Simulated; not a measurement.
# EuSi2Mn2, r2SCAN: a self-consistent calculation at fixed positions

Program: an electronic-structure code (development build), plane waves with its own PAW datasets. The cell is a known structure type with other elements put in, then strained and with its atoms displaced. It was generated, and needn't be a real material.

## Input

Lengths are in Å, energies in eV and positions fractional. Keys for the starting density, mixing and convergence are left out.

```yaml
crystal:
  lattice:
    - [0.002476, 3.902482, -0.043628]
    - [3.842122, 0.002476, -0.031397]
    - [1.964161, 2.01065, -5.159582]
  atoms:
    - { symbol: Eu, position: [0.000826, 0.013985, 0.018744] }
    - { symbol: Si, position: [0.355179, 0.339801, 0.260822] }
    - { symbol: Si, position: [0.619982, 0.604986, 0.734915] }
    - { symbol: Mn, position: [0.768233, 0.258534, 0.483739] }
    - { symbol: Mn, position: [0.247971, 0.77192, 0.492302] }
kpoints:
  mp_grid: { grid: [5, 5, 4], shift: [0.0, 0.0, 0.0] }
magnetization:
  spin_polarized: false
scf:
  occupations: { method: tetrahedron }
hamiltonian:
  pseudopotentials: { kind: paw }
  xc: r2scan
basis:
  ecutwfc: 500
```

## Result

- Free energy: -17859.6597 eV per cell, -3571.9319 eV per atom (its zero depends on the PAW datasets)
- Valence electrons: 55
- k-points at the start of the run: 51
- Spin: not polarised

Electrons near each atom are the smooth valence density's integral over a sphere (radii in Å: Eu 1.40, Si 1.40, Mn 1.40). The spheres may overlap, only waves up to 11 Å⁻¹ are summed, and the values aren't ionic charges.

| Atom | Electrons |
|---|---|
| Eu 1 | 14.79 |
| Si 2 | 4.19 |
| Si 3 | 3.89 |
| Mn 4 | 15.12 |
| Mn 5 | 15.13 |

Long-wave Fourier components of the smooth valence density, as its integral over the cell times exp(-iG·r), in electrons:

| h k l | d, Å | Re | Im |
|---|---|---|---|
| 0 0 1 | 5.121 | -13.2 | -3.60 |
| 1 0 1 | 3.674 | 7.94 | -1.64 |
| 1 0 0 | 3.619 | 10.4 | -0.34 |
| 0 1 1 | 3.616 | 7.01 | -2.72 |
| 0 1 0 | 3.578 | 9.79 | -1.51 |
| 1 1 1 | 2.739 | -9.47 | 0.07 |
| 1 -1 0 | 2.736 | -9.15 | -0.34 |
| 1 0 2 | 2.598 | 9.31 | -1.82 |
| 0 1 2 | 2.573 | 10.6 | -2.25 |
| 0 0 2 | 2.560 | 25.0 | 0.89 |
| 1 0 -1 | 2.541 | 7.31 | 1.20 |
| 0 1 -1 | 2.531 | 8.69 | 0.48 |
| 1 1 2 | 2.443 | 25.2 | -2.43 |
| 1 -1 1 | 2.417 | 25.1 | 1.90 |

This state isn't known to be the ground state.
